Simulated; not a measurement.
# S4C4Pb2N4, PBE: a self-consistent calculation at fixed positions

Program: an electronic-structure code (development build), plane waves with its own PAW datasets. The cell matches entry 2106398 of the Crystallography Open Database, at 1.008 times its volume per atom.

## Input

Lengths are in Å, energies in eV and positions fractional. Keys for the starting density, mixing and convergence are left out.

```yaml
crystal:
  lattice:
    - [4.842703, 3.280266, 0.0]
    - [4.842703, -3.280266, 0.0]
    - [0.342142, 0.0, -8.266771]
  atoms:
    - { symbol: S, position: [0.23562, 0.35094, 0.8282] }
    - { symbol: S, position: [0.64906, 0.76438, 0.6718] }
    - { symbol: S, position: [0.76438, 0.64906, 0.1718] }
    - { symbol: S, position: [0.35094, 0.23562, 0.3282] }
    - { symbol: C, position: [0.51676, 0.24676, 0.89751] }
    - { symbol: C, position: [0.75324, 0.48324, 0.60249] }
    - { symbol: C, position: [0.48324, 0.75324, 0.10249] }
    - { symbol: C, position: [0.24676, 0.51676, 0.39751] }
    - { symbol: Pb, position: [0.11187, 0.88813, 0.75] }
    - { symbol: Pb, position: [0.88813, 0.11187, 0.25] }
    - { symbol: "N", position: [0.7177, 0.1675, 0.94707] }
    - { symbol: "N", position: [0.8325, 0.2823, 0.55293] }
    - { symbol: "N", position: [0.2823, 0.8325, 0.05293] }
    - { symbol: "N", position: [0.1675, 0.7177, 0.44707] }
kpoints:
  mp_grid: { grid: [4, 4, 2], shift: [0.0, 0.0, 0.0] }
magnetization:
  spin_polarized: false
scf:
  occupations: { method: fermi_dirac, width: 0.1268 }
  lower_state_search: "off"
hamiltonian:
  pseudopotentials: { kind: paw }
  xc: pbe
basis:
  ecutwfc: 420
```

## Result

- Free energy: -29959.0687 eV per cell, -2139.9335 eV per atom (its zero depends on the PAW datasets)
- Energy extrapolated to zero smearing: -29959.0687 eV per cell
- Valence electrons: 88
- k-points at the start of the run: 14
- Spin: not polarised

Electrons near each atom are the smooth valence density's integral over a sphere (radii in Å: S 1.32, C 1.06, Pb 1.40, N 1.02). The spheres may overlap, only waves up to 11 Å⁻¹ are summed, and the values aren't ionic charges.

| Atom | Electrons |
|---|---|
| S 1 | 5.63 |
| S 2 | 5.63 |
| S 3 | 5.63 |
| S 4 | 5.63 |
| C 5 | 4.83 |
| C 6 | 4.83 |
| C 7 | 4.83 |
| C 8 | 4.83 |
| Pb 9 | 11.75 |
| Pb 10 | 11.75 |
| N 11 | 5.30 |
| N 12 | 5.30 |
| N 13 | 5.30 |
| N 14 | 5.30 |

Long-wave Fourier components of the smooth valence density, as its integral over the cell times exp(-iG·r), in electrons:

| h k l | d, Å | Re | Im |
|---|---|---|---|
| 0 1 0 | 5.430 | 8.44 | 0.00 |
| 1 0 0 | 5.430 | 8.44 | 0.00 |
| 1 1 0 | 4.839 | 20.1 | 0.00 |
| 0 1 1 | 4.588 | 2.31 | 0.00 |
| 1 0 1 | 4.588 | -2.31 | 0.00 |
| 0 1 -1 | 4.491 | 13.1 | 0.00 |
| 1 0 -1 | 4.491 | -13.1 | 0.00 |
| 0 0 2 | 4.133 | -11.4 | 0.00 |
| 0 1 2 | 3.326 | 2.45 | 0.00 |
| 1 0 2 | 3.326 | 2.45 | 0.00 |
| 1 -1 0 | 3.280 | -3.18 | 0.00 |
| 0 1 -2 | 3.253 | -22.5 | 0.00 |
| 1 0 -2 | 3.253 | -22.5 | 0.00 |
| 1 1 2 | 3.209 | -21.5 | 0.00 |

This state isn't known to be the ground state.
